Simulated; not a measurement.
# Pb2Be6Pd2H6Na2, PBE: a self-consistent calculation at fixed positions

Program: an electronic-structure code (development build), plane waves with its own PAW datasets. The cell is a stack of two films. It was generated, and needn't be a real material.

## Input

Lengths are in Å, energies in eV and positions fractional. Keys for the starting density, mixing and convergence are left out.

```yaml
crystal:
  lattice:
    - [3.425808, -0.02582, -0.054437]
    - [0.02582, -3.480202, -0.072916]
    - [-0.225092, 0.301499, 15.529173]
  atoms:
    - { symbol: Pb, position: [0.558619, 0.377139, 0.067577] }
    - { symbol: Pb, position: [0.541794, 0.380755, 0.30566] }
    - { symbol: Be, position: [0.051399, 0.897514, 0.062094] }
    - { symbol: Be, position: [0.054754, 0.869462, 0.309857] }
    - { symbol: Be, position: [0.072132, 0.386836, 0.18477] }
    - { symbol: Be, position: [0.047628, 0.374455, 0.433724] }
    - { symbol: Be, position: [0.536675, 0.894015, 0.178807] }
    - { symbol: Be, position: [0.552685, 0.894476, 0.432217] }
    - { symbol: Pd, position: [0.003861, 0.594507, 0.564209] }
    - { symbol: Pd, position: [0.003828, 0.550144, 0.799673] }
    - { symbol: H, position: [0.98061, 0.587813, 0.681362] }
    - { symbol: H, position: [0.986088, 0.565267, 0.914126] }
    - { symbol: H, position: [0.985105, 0.043358, 0.558655] }
    - { symbol: H, position: [0.01414, 0.061571, 0.800949] }
    - { symbol: H, position: [0.501841, 0.598786, 0.563644] }
    - { symbol: H, position: [0.473343, 0.560489, 0.803782] }
    - { symbol: Na, position: [0.480769, 0.063803, 0.686852] }
    - { symbol: Na, position: [0.499715, 0.058218, 0.914527] }
kpoints:
  mp_grid: { grid: [5, 5, 2], shift: [0.0, 0.5, 0.0] }
magnetization:
  spin_polarized: false
scf:
  occupations: { method: fermi_dirac }
  lower_state_search: "off"
hamiltonian:
  pseudopotentials: { kind: paw }
  xc: pbe
basis:
  ecutwfc: 420
```

## Result

- Free energy: -41375.5095 eV per cell, -2298.6394 eV per atom (its zero depends on the PAW datasets)
- Energy extrapolated to zero smearing: -41375.4401 eV per cell
- Valence electrons: 100
- k-points at the start of the run: 26
- Spin: not polarised

Electrons near each atom are the smooth valence density's integral over a sphere (radii in Å: Pb 1.40, Be 1.31, Pd 1.40, H 0.66, Na 1.40). The spheres may overlap, only waves up to 11 Å⁻¹ are summed, and the values aren't ionic charges.

| Atom | Electrons |
|---|---|
| Pb 1 | 12.59 |
| Pb 2 | 12.58 |
| Be 3 | 2.11 |
| Be 4 | 2.19 |
| Be 5 | 2.13 |
| Be 6 | 2.05 |
| Be 7 | 2.11 |
| Be 8 | 1.67 |
| Pd 9 | 17.75 |
| Pd 10 | 17.73 |
| H 11 | 0.67 |
| H 12 | 0.63 |
| H 13 | 0.72 |
| H 14 | 0.71 |
| H 15 | 0.70 |
| H 16 | 0.74 |
| Na 17 | 8.41 |
| Na 18 | 8.51 |

Long-wave Fourier components of the smooth valence density, as its integral over the cell times exp(-iG·r), in electrons:

| h k l | d, Å | Re | Im |
|---|---|---|---|
| 0 0 1 | 15.514 | -0.49 | 14.5 |
| 0 0 2 | 7.757 | -5.51 | -2.37 |
| 0 0 3 | 5.171 | -1.00 | 4.00 |
| 0 0 4 | 3.878 | -0.52 | -31.6 |
| 0 1 0 | 3.478 | -22.4 | -4.08 |
| 1 0 0 | 3.424 | -1.59 | 3.11 |
| 0 1 -1 | 3.423 | 16.2 | -9.96 |
| 1 0 -1 | 3.365 | -18.8 | -15.7 |
| 0 1 1 | 3.365 | -4.84 | -9.32 |
| 1 0 1 | 3.323 | -10.7 | 19.9 |
| 0 1 -2 | 3.222 | -0.53 | 0.88 |
| 1 0 -2 | 3.168 | 0.68 | 3.20 |
| 0 1 2 | 3.127 | 4.30 | 4.57 |
| 0 0 5 | 3.103 | -5.39 | 6.31 |

This state isn't known to be the ground state.
